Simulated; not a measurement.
# YPd2Sn, PBE: a self-consistent calculation at fixed positions

Program: an electronic-structure code (development build), plane waves with its own PAW datasets. The cell is strained, with displaced atoms. It was generated, and needn't be a real material.

## Input

Lengths are in Å, energies in eV and positions fractional. Keys for the starting density, mixing and convergence are left out.

```yaml
crystal:
  lattice:
    - [0.150223, 3.405949, 3.291661]
    - [3.605756, 0.076132, 3.365752]
    - [3.542015, 3.416298, 0.139874]
  atoms:
    - { symbol: "Y", position: [0.495163, 0.554872, 0.478946] }
    - { symbol: Pd, position: [0.257088, 0.207796, 0.257757] }
    - { symbol: Pd, position: [0.750996, 0.770683, 0.741078] }
    - { symbol: Sn, position: [0.996689, 0.008467, 0.00791] }
kpoints:
  mp_grid: { grid: [5, 5, 5], shift: [0.5, 0.0, 0.0] }
magnetization:
  spin_polarized: false
scf:
  occupations: { method: methfessel_paxton, width: 0.015 }
  lower_state_search: "off"
hamiltonian:
  pseudopotentials: { kind: paw }
  xc: pbe
basis:
  ecutwfc: 420
```

## Result

- Free energy: -23821.6109 eV per cell, -5955.4027 eV per atom (its zero depends on the PAW datasets)
- Energy extrapolated to zero smearing: -23821.6109 eV per cell
- Valence electrons: 61
- k-points at the start of the run: 63
- Spin: not polarised

Electrons near each atom are the smooth valence density's integral over a sphere (radii in Å: Y 1.40, Pd 1.40, Sn 1.40). The spheres may overlap, only waves up to 11 Å⁻¹ are summed, and the values aren't ionic charges.

| Atom | Electrons |
|---|---|
| Y 1 | 9.05 |
| Pd 2 | 17.38 |
| Pd 3 | 17.35 |
| Sn 4 | 12.32 |

Long-wave Fourier components of the smooth valence density, as the integral over the cell of the density times exp(-iG·r), in electrons:

| h k l | d, Å | Re | Im |
|---|---|---|---|
| 1 1 1 | 4.034 | -0.36 | 0.28 |
| 0 1 0 | 3.916 | 8.92 | 2.17 |
| 0 0 1 | 3.815 | 1.68 | -1.37 |
| 1 0 0 | 3.806 | 2.55 | 0.02 |
| 0 1 1 | 3.493 | -10.5 | -4.11 |
| 1 0 1 | 3.372 | -10.5 | 1.28 |
| 1 1 0 | 3.254 | -10.3 | -3.11 |
| 1 2 1 | 2.459 | 28.3 | -0.81 |
| 1 1 2 | 2.456 | 29.9 | -0.12 |
| 1 -1 0 | 2.397 | 28.3 | 0.16 |
| 2 1 1 | 2.364 | 28.5 | -0.59 |
| 0 1 -1 | 2.320 | 27.0 | -0.56 |
| 1 0 -1 | 2.309 | 27.8 | -0.46 |
| 1 2 2 | 2.143 | 6.96 | 0.73 |

This state isn't known to be the ground state.
